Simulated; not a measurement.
# O12Mo4, PBE: a self-consistent calculation at fixed positions

Program: an electronic-structure code (development build), plane waves with its own PAW datasets. The cell matches entry 1537654 of the Crystallography Open Database, at 0.979 times its volume per atom.

## Input

Lengths are in Å, energies in eV and positions fractional. Keys for the starting density, mixing and convergence are left out.

```yaml
crystal:
  lattice:
    - [13.727013, 0.0, 0.0]
    - [0.0, 3.667818, 0.0]
    - [0.0, 0.0, 3.925975]
  atoms:
    - { symbol: O, position: [0.1, 0.25, 0.56] }
    - { symbol: O, position: [0.4, 0.75, 0.06] }
    - { symbol: O, position: [0.6, 0.25, 0.94] }
    - { symbol: O, position: [0.9, 0.75, 0.44] }
    - { symbol: O, position: [0.23, 0.25, 0.015] }
    - { symbol: O, position: [0.27, 0.75, 0.515] }
    - { symbol: O, position: [0.73, 0.25, 0.485] }
    - { symbol: O, position: [0.77, 0.75, 0.985] }
    - { symbol: O, position: [0.435, 0.25, 0.525] }
    - { symbol: O, position: [0.065, 0.75, 0.025] }
    - { symbol: O, position: [0.935, 0.25, 0.975] }
    - { symbol: O, position: [0.565, 0.75, 0.475] }
    - { symbol: Mo, position: [0.0998, 0.25, 0.0847] }
    - { symbol: Mo, position: [0.4002, 0.75, 0.5847] }
    - { symbol: Mo, position: [0.5998, 0.25, 0.4153] }
    - { symbol: Mo, position: [0.9002, 0.75, 0.9153] }
kpoints:
  mp_grid: { grid: [2, 5, 5], shift: [0.5, 0.0, 0.0] }
magnetization:
  spin_polarized: false
scf:
  occupations: { method: fermi_dirac }
  lower_state_search: "off"
hamiltonian:
  pseudopotentials: { kind: paw }
  xc: pbe
basis:
  ecutwfc: 420
```

## Result

- Free energy: -26631.1359 eV per cell, -1664.4460 eV per atom (its zero depends on the PAW datasets)
- Energy extrapolated to zero smearing: -26631.1276 eV per cell
- Valence electrons: 128
- k-points at the start of the run: 9
- Spin: not polarised

Electrons near each atom are the smooth valence density's integral over a sphere (radii in Å: O 0.95, Mo 1.40). The spheres may overlap, only waves up to 11 Å⁻¹ are summed, and the values aren't ionic charges.

| Atom | Electrons |
|---|---|
| O 1 | 5.69 |
| O 2 | 5.69 |
| O 3 | 5.69 |
| O 4 | 5.69 |
| O 5 | 5.53 |
| O 6 | 5.53 |
| O 7 | 5.53 |
| O 8 | 5.53 |
| O 9 | 5.82 |
| O 10 | 5.82 |
| O 11 | 5.82 |
| O 12 | 5.82 |
| Mo 13 | 13.57 |
| Mo 14 | 13.57 |
| Mo 15 | 13.57 |
| Mo 16 | 13.57 |

Long-wave Fourier components of the smooth valence density, as its integral over the cell times exp(-iG·r), in electrons:

| h k l | d, Å | Re | Im |
|---|---|---|---|
| 2 0 0 | 6.864 | 15.4 | 0.00 |
| 1 0 1 | 3.775 | 30.6 | 0.00 |
| 1 0 -1 | 3.775 | 30.6 | 0.00 |
| 4 0 0 | 3.432 | -27.2 | 0.00 |
| 2 0 1 | 3.408 | -12.1 | 0.00 |
| 2 0 -1 | 3.408 | 12.1 | 0.00 |
| 2 1 0 | 3.235 | -39.3 | 0.00 |
| 2 -1 0 | 3.235 | 39.3 | 0.00 |
| 3 0 1 | 2.979 | -3.36 | 0.00 |
| 3 0 -1 | 2.979 | -3.36 | 0.00 |
| 0 1 1 | 2.680 | -6.52 | 0.00 |
| 0 1 -1 | 2.680 | 6.52 | 0.00 |
| 1 1 1 | 2.631 | -13.7 | 0.00 |
| 1 1 -1 | 2.631 | -13.7 | 0.00 |

This state isn't known to be the ground state.
